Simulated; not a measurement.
# Y2Hg2O2, PBE: a self-consistent calculation at fixed positions

Program: an electronic-structure code (development build), plane waves with its own PAW datasets. The cell is a known structure type with other elements put in, at an estimated volume. It was generated, and needn't be a real material.

## Input

Lengths are in Å, energies in eV and positions fractional. Keys for the starting density, mixing and convergence are left out.

```yaml
crystal:
  lattice:
    - [4.199181, 0.0, 0.0]
    - [-2.099591, 3.636599, 0.0]
    - [-2.099591, 1.2122, 6.963618]
  atoms:
    - { symbol: "Y", position: [0.2412, 0.7588, 0.7236] }
    - { symbol: "Y", position: [0.7588, 0.2412, 0.2764] }
    - { symbol: Hg, position: [0.372, 0.628, 0.116] }
    - { symbol: Hg, position: [0.628, 0.372, 0.884] }
    - { symbol: O, position: [0.117, 0.883, 0.351] }
    - { symbol: O, position: [0.883, 0.117, 0.649] }
kpoints:
  mp_grid: { grid: [5, 5, 3], shift: [0.5, 0.5, 0.0] }
magnetization:
  spin_polarized: false
scf:
  occupations: { method: fermi_dirac }
  lower_state_search: "off"
hamiltonian:
  pseudopotentials: { kind: paw }
  xc: pbe
basis:
  ecutwfc: 420
```

## Result

- Free energy: -36459.7541 eV per cell, -6076.6257 eV per atom (its zero depends on the PAW datasets)
- Energy extrapolated to zero smearing: -36459.6959 eV per cell
- Valence electrons: 74
- k-points at the start of the run: 24
- Spin: not polarised

Electrons near each atom are the smooth valence density's integral over a sphere (radii in Å: Y 1.40, Hg 1.40, O 0.95). The spheres may overlap, only waves up to 11 Å⁻¹ are summed, and the values aren't ionic charges.

| Atom | Electrons |
|---|---|
| Y 1 | 9.08 |
| Y 2 | 9.08 |
| Hg 3 | 18.98 |
| Hg 4 | 18.98 |
| O 5 | 5.55 |
| O 6 | 5.55 |

Long-wave Fourier components of the smooth valence density, as its integral over the cell times exp(-iG·r), in electrons:

| h k l | d, Å | Re | Im |
|---|---|---|---|
| 0 0 1 | 6.964 | 17.2 | 0.00 |
| 1 0 0 | 3.583 | -11.5 | 0.00 |
| 0 1 0 | 3.583 | -11.5 | 0.00 |
| 1 -1 -1 | 3.583 | -11.5 | 0.00 |
| 0 0 2 | 3.482 | -11.4 | 0.00 |
| 0 1 1 | 3.434 | -12.1 | 0.00 |
| 1 0 -1 | 3.434 | -12.1 | 0.00 |
| 1 -1 0 | 3.434 | -12.1 | 0.00 |
| 1 0 1 | 2.984 | -23.4 | 0.00 |
| 0 1 -1 | 2.984 | -23.4 | 0.00 |
| 1 -1 -2 | 2.984 | -23.4 | 0.00 |
| 0 1 2 | 2.743 | 9.98 | 0.00 |
| 1 -1 1 | 2.743 | 9.99 | 0.00 |
| 1 0 -2 | 2.743 | 9.98 | 0.00 |

This state isn't known to be the ground state.
